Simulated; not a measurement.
# Ni6Mo2BaPrO3, PBE: a self-consistent calculation at fixed positions

Program: an electronic-structure code (development build), plane waves with its own PAW datasets. The cell is a stack of two films. It was generated, and needn't be a real material.

## Input

Lengths are in Å, energies in eV and positions fractional. Keys for the starting density, mixing and convergence are left out.

```yaml
crystal:
  lattice:
    - [4.646151, -0.020095, 0.117212]
    - [-0.018336, 4.242735, -0.025071]
    - [0.236113, -0.055349, 9.512016]
  atoms:
    - { symbol: Ni, position: [0.322106, 0.564941, 0.313963] }
    - { symbol: Ni, position: [0.832367, 0.610246, 0.32312] }
    - { symbol: Ni, position: [0.878686, 0.048204, 0.148746] }
    - { symbol: Ni, position: [0.350185, 0.072884, 0.162744] }
    - { symbol: Ni, position: [0.118797, 0.088987, 0.397776] }
    - { symbol: Ni, position: [0.598612, 0.559538, 0.08752] }
    - { symbol: Mo, position: [0.105448, 0.565549, 0.065592] }
    - { symbol: Mo, position: [0.602313, 0.070643, 0.405223] }
    - { symbol: Ba, position: [0.007164, 0.048845, 0.829176] }
    - { symbol: Pr, position: [0.50703, 0.570227, 0.609806] }
    - { symbol: O, position: [0.486962, 0.546582, 0.840178] }
    - { symbol: O, position: [0.972205, 0.568817, 0.601477] }
    - { symbol: O, position: [0.473298, 0.051862, 0.60587] }
kpoints:
  mp_grid: { grid: [4, 4, 2], shift: [0.0, 0.5, 0.0] }
magnetization:
  spin_polarized: false
scf:
  occupations: { method: fermi_dirac }
  lower_state_search: "off"
hamiltonian:
  pseudopotentials: { kind: paw }
  xc: pbe
basis:
  ecutwfc: 420
```

## Result

- Free energy: -59536.0170 eV per cell, -4579.6936 eV per atom (its zero depends on the PAW datasets)
- Energy extrapolated to zero smearing: -59535.7370 eV per cell
- Valence electrons: 177
- k-points at the start of the run: 16
- Spin: not polarised

Electrons near each atom are the smooth valence density's integral over a sphere (radii in Å: Ni 1.38, Mo 1.40, Ba 1.40, Pr 1.40, O 0.95). The spheres may overlap, only waves up to 11 Å⁻¹ are summed, and the values aren't ionic charges.

| Atom | Electrons |
|---|---|
| Ni 1 | 18.03 |
| Ni 2 | 18.00 |
| Ni 3 | 18.05 |
| Ni 4 | 18.03 |
| Ni 5 | 18.00 |
| Ni 6 | 17.98 |
| Mo 7 | 12.90 |
| Mo 8 | 13.18 |
| Ba 9 | 7.41 |
| Pr 10 | 10.93 |
| O 11 | 5.53 |
| O 12 | 5.56 |
| O 13 | 5.81 |

Long-wave Fourier components of the smooth valence density, as its integral over the cell times exp(-iG·r), in electrons:

| h k l | d, Å | Re | Im |
|---|---|---|---|
| 0 0 1 | 9.503 | -4.09 | -65.5 |
| 0 0 2 | 4.751 | -10.7 | -11.2 |
| 1 0 0 | 4.642 | -6.44 | -4.31 |
| 1 0 1 | 4.255 | -1.76 | -1.60 |
| 0 1 0 | 4.242 | -5.97 | 5.65 |
| 1 0 -1 | 4.091 | 4.26 | 9.68 |
| 0 1 -1 | 3.890 | -6.06 | 8.07 |
| 0 1 1 | 3.857 | -6.24 | -3.47 |
| 1 0 2 | 3.406 | 6.73 | 16.9 |
| 1 0 -2 | 3.240 | -7.94 | -9.33 |
| 0 1 -2 | 3.183 | 0.14 | -1.14 |
| 0 0 3 | 3.167 | 5.88 | -26.6 |
| 0 1 2 | 3.147 | -0.90 | -5.62 |
| 1 -1 0 | 3.144 | 24.5 | -3.65 |

This state isn't known to be the ground state.
